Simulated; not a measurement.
# Dy4Ge8Ni4, a composed functional: a self-consistent calculation at fixed positions

Program: an electronic-structure code (development build), plane waves with its own PAW datasets. The cell is strained, with displaced atoms. It was generated, and needn't be a real material.

## Input

Lengths are in Å, energies in eV and positions fractional. Keys for the starting density, mixing and convergence are left out.

```yaml
crystal:
  lattice:
    - [-0.267962, 9.10528, 0.182099]
    - [4.139426, -0.126307, 0.026008]
    - [1.886732, 4.327765, -7.905571]
  atoms:
    - { symbol: Dy, position: [0.707209, 0.212982, 0.586132] }
    - { symbol: Dy, position: [0.286403, 0.780242, 0.41924] }
    - { symbol: Dy, position: [0.283732, 0.000829, 0.000803] }
    - { symbol: Dy, position: [0.711698, 0.99409, 0.004747] }
    - { symbol: Ge, position: [0.908352, 0.427477, 0.174221] }
    - { symbol: Ge, position: [0.086361, 0.590854, 0.827163] }
    - { symbol: Ge, position: [0.57916, 0.58546, 0.845556] }
    - { symbol: Ge, position: [0.418538, 0.422327, 0.155689] }
    - { symbol: Ge, position: [0.349102, 0.189386, 0.627914] }
    - { symbol: Ge, position: [0.032988, 0.206776, 0.615923] }
    - { symbol: Ge, position: [0.652901, 0.806188, 0.381372] }
    - { symbol: Ge, position: [0.972296, 0.80148, 0.373791] }
    - { symbol: Ni, position: [0.579505, 0.343077, 0.309724] }
    - { symbol: Ni, position: [0.112039, 0.334295, 0.30391] }
    - { symbol: Ni, position: [0.419026, 0.652316, 0.694594] }
    - { symbol: Ni, position: [0.887502, 0.650656, 0.69538] }
kpoints:
  mp_grid: { grid: [3, 5, 3], shift: [0.5, 0.0, 0.5] }
magnetization:
  spin_polarized: false
scf:
  occupations: { method: methfessel_paxton, width: 0.0327 }
  lower_state_search: "off"
hamiltonian:
  pseudopotentials: { kind: paw }
  xc:
    exchange: { pbe: { weight: 1.0, kappa: 0.853, mu: 0.1567 } }
    correlation: pbe
basis:
  ecutwfc: 420
```

## Result

- Free energy: -99478.7450 eV per cell, -6217.4216 eV per atom (its zero depends on the PAW datasets)
- Energy extrapolated to zero smearing: -99478.7407 eV per cell
- Valence electrons: 264
- k-points at the start of the run: 23
- Spin: not polarised

Electrons near each atom are the smooth valence density's integral over a sphere (radii in Å: Dy 1.40, Ge 1.40, Ni 1.38). The spheres may overlap, only waves up to 11 Å⁻¹ are summed, and the values aren't ionic charges.

| Atom | Electrons |
|---|---|
| Dy 1 | 18.00 |
| Dy 2 | 17.99 |
| Dy 3 | 17.86 |
| Dy 4 | 17.84 |
| Ge 5 | 12.71 |
| Ge 6 | 12.71 |
| Ge 7 | 13.15 |
| Ge 8 | 13.15 |
| Ge 9 | 13.08 |
| Ge 10 | 13.04 |
| Ge 11 | 13.05 |
| Ge 12 | 13.05 |
| Ni 13 | 17.80 |
| Ni 14 | 17.83 |
| Ni 15 | 17.85 |
| Ni 16 | 17.78 |

Long-wave Fourier components of the smooth valence density, as its integral over the cell times exp(-iG·r), in electrons:

| h k l | d, Å | Re | Im |
|---|---|---|---|
| 1 0 0 | 8.045 | -11.6 | -0.54 |
| 0 0 1 | 8.004 | -29.7 | -0.14 |
| 1 0 1 | 7.768 | -11.7 | -1.30 |
| 1 0 -1 | 4.686 | -5.72 | 1.32 |
| 2 0 1 | 4.544 | -31.9 | 1.74 |
| 1 0 2 | 4.522 | -5.25 | 0.62 |
| 2 0 0 | 4.022 | 2.56 | -1.80 |
| 0 1 0 | 4.016 | -21.7 | 1.10 |
| 0 0 2 | 4.002 | -21.0 | -0.83 |
| 0 1 1 | 3.989 | -16.4 | 0.71 |
| 2 0 2 | 3.884 | 4.83 | -1.32 |
| 1 -1 0 | 3.851 | -6.19 | -1.22 |
| 1 1 1 | 3.680 | -6.49 | -0.57 |
| 1 -1 -1 | 3.476 | 3.54 | 1.16 |

This state isn't known to be the ground state.
